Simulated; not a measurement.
# B4La2Ni5, a composed functional: a self-consistent calculation at fixed positions

Program: an electronic-structure code (development build), plane waves with its own PAW datasets. The cell matches entry 1511757 of the Crystallography Open Database, at 1.048 times its volume per atom.

## Input

Lengths are in Å, energies in eV and positions fractional. Keys for the starting density, mixing and convergence are left out.

```yaml
crystal:
  lattice:
    - [0.0, 5.239155, 0.0]
    - [4.969986, -2.619578, 0.0]
    - [0.994586, 2.619578, -5.634499]
  atoms:
    - { symbol: B, position: [0.381, 0.603, 0.841] }
    - { symbol: B, position: [0.619, 0.397, 0.159] }
    - { symbol: La, position: [0.0772, 0.8031, 0.6487] }
    - { symbol: La, position: [0.9228, 0.1969, 0.3513] }
    - { symbol: Ni, position: [0.4546, 0.2779, 0.8707] }
    - { symbol: Ni, position: [0.0474, 0.7221, 0.1293] }
    - { symbol: Ni, position: [0.5454, 0.7221, 0.1293] }
    - { symbol: Ni, position: [0.9526, 0.2779, 0.8707] }
    - { symbol: Ni, position: [0.5, 0.5, 0.5] }
    - { symbol: B, position: [0.459, 0.057, 0.139] }
    - { symbol: B, position: [0.541, 0.943, 0.861] }
kpoints:
  mp_grid: { grid: [4, 4, 3], shift: [0.0, 0.5, 0.5] }
magnetization:
  spin_polarized: false
scf:
  occupations: { method: methfessel_paxton, width: 0.0231 }
  lower_state_search: "off"
hamiltonian:
  pseudopotentials: { kind: paw }
  xc:
    exchange: { pbe: { weight: 1.0, kappa: 1.077, mu: 0.1075 } }
    correlation: { pbe: { weight: 1.0, beta: 0.0464 } }
basis:
  ecutwfc: 420
```

## Result

- Free energy: -41896.4769 eV per cell, -3808.7706 eV per atom (its zero depends on the PAW datasets)
- Energy extrapolated to zero smearing: -41896.4768 eV per cell
- Valence electrons: 124
- k-points at the start of the run: 24
- Spin: not polarised

Electrons near each atom are the smooth valence density's integral over a sphere (radii in Å: B 1.15, La 1.40, Ni 1.38). The spheres may overlap, only waves up to 11 Å⁻¹ are summed, and the values aren't ionic charges.

| Atom | Electrons |
|---|---|
| B 1 | 3.03 |
| B 2 | 3.03 |
| La 3 | 8.26 |
| La 4 | 8.26 |
| Ni 5 | 17.98 |
| Ni 6 | 17.98 |
| Ni 7 | 17.98 |
| Ni 8 | 17.98 |
| Ni 9 | 17.80 |
| B 10 | 3.18 |
| B 11 | 3.18 |

Long-wave Fourier components of the smooth valence density, as its integral over the cell times exp(-iG·r), in electrons:

| h k l | d, Å | Re | Im |
|---|---|---|---|
| 0 0 1 | 5.635 | 25.1 | 0.00 |
| 0 1 0 | 4.894 | -21.9 | 0.00 |
| 1 0 1 | 4.403 | 10.7 | 0.00 |
| 1 -1 0 | 4.403 | 10.7 | 0.00 |
| 1 0 0 | 4.156 | -11.3 | 0.00 |
| 1 -1 1 | 4.156 | -11.3 | 0.00 |
| 0 1 1 | 4.061 | 37.8 | 0.00 |
| 0 1 -1 | 3.413 | -25.0 | 0.00 |
| 1 -1 -1 | 3.039 | -17.4 | 0.00 |
| 1 0 2 | 3.039 | -17.4 | 0.00 |
| 0 0 2 | 2.817 | 6.50 | 0.00 |
| 1 0 -1 | 2.804 | 3.69 | 0.00 |
| 1 -1 2 | 2.804 | 3.68 | 0.00 |
| 1 -2 0 | 2.787 | -20.0 | 0.00 |

This state isn't known to be the ground state.
